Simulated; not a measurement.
# Se8Be4, r2SCAN with spin-orbit coupling: a self-consistent calculation at fixed positions

Program: an electronic-structure code (development build), plane waves with its own PAW datasets. The cell is a known structure type with other elements put in, at an estimated volume. It was generated, and needn't be a real material.

## Input

Lengths are in Å, energies in eV and positions fractional. Keys for the starting density, mixing and convergence are left out.

```yaml
crystal:
  lattice:
    - [6.479945, 0.0, 0.0]
    - [-1.63953, 6.148848, 0.0]
    - [-0.205566, -3.295282, 5.567202]
  atoms:
    - { symbol: Se, position: [0.7089, 0.4893, 0.1221] }
    - { symbol: Se, position: [0.2911, 0.5107, 0.8779] }
    - { symbol: Se, position: [0.2228, 0.4875, 0.36] }
    - { symbol: Se, position: [0.7772, 0.5125, 0.64] }
    - { symbol: Be, position: [0.4937, 0.3038, 0.302] }
    - { symbol: Be, position: [0.5063, 0.6962, 0.698] }
    - { symbol: Se, position: [0.222, 0.983, 0.362] }
    - { symbol: Se, position: [0.778, 0.017, 0.638] }
    - { symbol: Be, position: [0.4943, 0.7474, 0.3027] }
    - { symbol: Be, position: [0.5057, 0.2526, 0.6973] }
    - { symbol: Se, position: [0.7089, 0.9893, 0.1221] }
    - { symbol: Se, position: [0.2911, 0.0107, 0.8779] }
kpoints:
  mp_grid: { grid: [3, 4, 3], shift: [0.0, 0.5, 0.0] }
magnetization:
  noncollinear: true
  spin_orbit: true
scf:
  occupations: { method: gaussian, width: 0.1381 }
hamiltonian:
  pseudopotentials: { kind: paw_fr }
  xc: r2scan
basis:
  ecutwfc: 500
```

## Result

- Free energy: -44171.3782 eV per cell, -3680.9482 eV per atom (its zero depends on the PAW datasets)
- Energy extrapolated to zero smearing: -44171.3422 eV per cell
- Valence electrons: 136
- k-points at the start of the run: 18
- Spin: spinor wavefunctions, with every site's spin moment under 0.01 μB

Electrons near each atom are the smooth valence density's integral over a sphere (radii in Å: Se 1.40, Be 1.31). The spheres may overlap, only waves up to 11 Å⁻¹ are summed, and the values aren't ionic charges.

| Atom | Electrons |
|---|---|
| Se 1 | 14.97 |
| Se 2 | 14.97 |
| Se 3 | 15.02 |
| Se 4 | 15.02 |
| Be 5 | 1.97 |
| Be 6 | 1.97 |
| Se 7 | 14.88 |
| Se 8 | 14.88 |
| Be 9 | 1.97 |
| Be 10 | 1.97 |
| Se 11 | 14.82 |
| Se 12 | 14.82 |

Long-wave Fourier components of the smooth valence density, as its integral over the cell times exp(-iG·r), in electrons:

| h k l | d, Å | Re | Im |
|---|---|---|---|
| 1 0 0 | 6.153 | -10.5 | 0.00 |
| 0 0 1 | 5.567 | 2.64 | 0.00 |
| 0 1 -1 | 5.472 | -0.66 | 0.00 |
| 0 1 0 | 5.291 | -1.02 | 0.00 |
| 1 -1 0 | 4.825 | 0.24 | 0.00 |
| 1 0 -1 | 4.570 | -9.57 | 0.00 |
| 1 -1 1 | 4.409 | 0.44 | 0.00 |
| 1 1 -1 | 3.830 | -1.03 | 0.00 |
| 1 0 1 | 3.794 | -17.7 | 0.00 |
| 1 1 0 | 3.507 | 1.32 | 0.00 |
| 0 1 -2 | 3.234 | 1.67 | 0.00 |
| 0 1 1 | 3.123 | 0.47 | 0.00 |
| 2 -1 0 | 3.115 | -0.44 | 0.00 |
| 1 -2 1 | 3.089 | -7.01 | 0.00 |

This state isn't known to be the ground state.
